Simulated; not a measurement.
# Os3Yb, r2SCAN: a self-consistent calculation at fixed positions

Program: an electronic-structure code (development build), plane waves with its own PAW datasets. The cell is a known structure type with other elements put in, at an estimated volume. It was generated, and needn't be a real material.

## Input

Lengths are in Å, energies in eV and positions fractional. Keys for the starting density, mixing and convergence are left out.

```yaml
crystal:
  lattice:
    - [4.101683, 0.0, 0.0]
    - [0.0, 4.101683, 0.0]
    - [0.0, 0.0, 4.101683]
  atoms:
    - { symbol: Os, position: [0.0, 0.5, 0.5] }
    - { symbol: Os, position: [0.5, 0.0, 0.5] }
    - { symbol: Os, position: [0.5, 0.5, 0.0] }
    - { symbol: Yb, position: [0.0, 0.0, 0.0] }
kpoints:
  mp_grid: { grid: [5, 5, 5], shift: [0.0, 0.0, 0.0] }
magnetization:
  spin_polarized: false
scf:
  occupations: { method: fermi_dirac }
  lower_state_search: standard
hamiltonian:
  pseudopotentials: { kind: paw }
  xc: r2scan
basis:
  ecutwfc: 500
```

## Result

- Free energy: -47996.7287 eV per cell, -11999.1822 eV per atom (its zero depends on the PAW datasets)
- Energy extrapolated to zero smearing: -47996.6493 eV per cell
- Valence electrons: 72
- k-points at the start of the run: 10
- Spin: not polarised

Electrons near each atom are the smooth valence density's integral over a sphere (radii in Å: Os 1.40, Yb 1.40). The spheres may overlap, only waves up to 11 Å⁻¹ are summed, and the values aren't ionic charges.

| Atom | Electrons |
|---|---|
| Os 1 | 14.74 |
| Os 2 | 14.74 |
| Os 3 | 14.74 |
| Yb 4 | 22.39 |

Long-wave Fourier components of the smooth valence density, as its integral over the cell times exp(-iG·r), in electrons:

| h k l | d, Å | Re | Im |
|---|---|---|---|
| 0 0 1 | 4.102 | 7.54 | 0.00 |
| 0 1 0 | 4.102 | 7.54 | 0.00 |
| 1 0 0 | 4.102 | 7.54 | 0.00 |
| 0 1 1 | 2.900 | 7.29 | 0.00 |
| 0 1 -1 | 2.900 | 7.29 | 0.00 |
| 1 0 1 | 2.900 | 7.29 | 0.00 |
| 1 0 -1 | 2.900 | 7.29 | 0.00 |
| 1 1 0 | 2.900 | 7.29 | 0.00 |
| 1 -1 0 | 2.900 | 7.29 | 0.00 |
| 1 1 1 | 2.368 | 34.0 | 0.00 |
| 1 1 -1 | 2.368 | 34.0 | 0.00 |
| 1 -1 1 | 2.368 | 34.0 | 0.00 |
| 1 -1 -1 | 2.368 | 34.0 | 0.00 |
| 0 0 2 | 2.051 | 28.0 | 0.00 |

This state isn't known to be the ground state.
